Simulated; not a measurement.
# C2Cl2O4Pb2, r2SCAN: a self-consistent calculation at fixed positions

Program: an electronic-structure code (development build), plane waves with its own PAW datasets. The cell is disordered. It was generated, and needn't be a real material.

## Input

Lengths are in Å, energies in eV and positions fractional. Keys for the starting density, mixing and convergence are left out.

```yaml
crystal:
  lattice:
    - [5.07933, -0.703212, 0.544469]
    - [-1.017952, 5.611432, -1.215904]
    - [0.706152, -1.029387, 6.792269]
  atoms:
    - { symbol: C, position: [0.511071, 0.290893, 0.934193] }
    - { symbol: C, position: [0.960697, 0.418355, 0.000503] }
    - { symbol: Cl, position: [0.618133, 0.805595, 0.778714] }
    - { symbol: Cl, position: [0.515811, 0.386455, 0.410064] }
    - { symbol: O, position: [0.215485, 0.293906, 0.710233] }
    - { symbol: O, position: [0.532777, 0.097248, 0.589245] }
    - { symbol: O, position: [0.276055, 0.970785, 0.20648] }
    - { symbol: O, position: [0.115294, 0.2142, 0.130785] }
    - { symbol: Pb, position: [0.71485, 0.807137, 0.199488] }
    - { symbol: Pb, position: [0.096728, 0.66518, 0.464375] }
kpoints:
  mp_grid: { grid: [4, 4, 3], shift: [0.0, 0.0, 0.0] }
magnetization:
  spin_polarized: false
scf:
  occupations: { method: fermi_dirac }
  lower_state_search: "off"
hamiltonian:
  pseudopotentials: { kind: paw }
  xc: r2scan
basis:
  ecutwfc: 500
```

## Result

- Free energy: -28761.7765 eV per cell, -2876.1777 eV per atom (its zero depends on the PAW datasets)
- Energy extrapolated to zero smearing: -28761.6595 eV per cell
- Valence electrons: 74
- k-points at the start of the run: 26
- Spin: not polarised

Electrons near each atom are the smooth valence density's integral over a sphere (radii in Å: C 1.06, Cl 1.28, O 0.95, Pb 1.40). The spheres may overlap, only waves up to 11 Å⁻¹ are summed, and the values aren't ionic charges.

| Atom | Electrons |
|---|---|
| C 1 | 2.81 |
| C 2 | 2.93 |
| Cl 3 | 6.07 |
| Cl 4 | 6.08 |
| O 5 | 5.22 |
| O 6 | 5.28 |
| O 7 | 5.32 |
| O 8 | 5.30 |
| Pb 9 | 11.73 |
| Pb 10 | 11.72 |

Long-wave Fourier components of the smooth valence density, as its integral over the cell times exp(-iG·r), in electrons:

| h k l | d, Å | Re | Im |
|---|---|---|---|
| 0 0 1 | 6.379 | -5.96 | -10.7 |
| 0 1 0 | 5.228 | 2.08 | 3.81 |
| 0 1 -1 | 4.875 | -3.84 | -1.80 |
| 1 0 0 | 4.841 | -3.94 | -3.64 |
| 1 -1 1 | 4.233 | 6.62 | 4.56 |
| 1 -1 0 | 4.149 | 4.48 | -1.12 |
| 1 0 1 | 4.101 | 3.14 | 0.50 |
| 1 0 -1 | 3.651 | 0.39 | 10.4 |
| 0 1 1 | 3.530 | 12.6 | -7.86 |
| 0 1 -2 | 3.216 | -7.32 | 7.61 |
| 0 0 2 | 3.190 | -3.76 | -8.10 |
| 1 1 0 | 3.155 | -17.7 | 4.56 |
| 1 -1 2 | 3.121 | -11.4 | -15.4 |
| 1 -1 -1 | 3.021 | 13.5 | 11.0 |

This state isn't known to be the ground state.
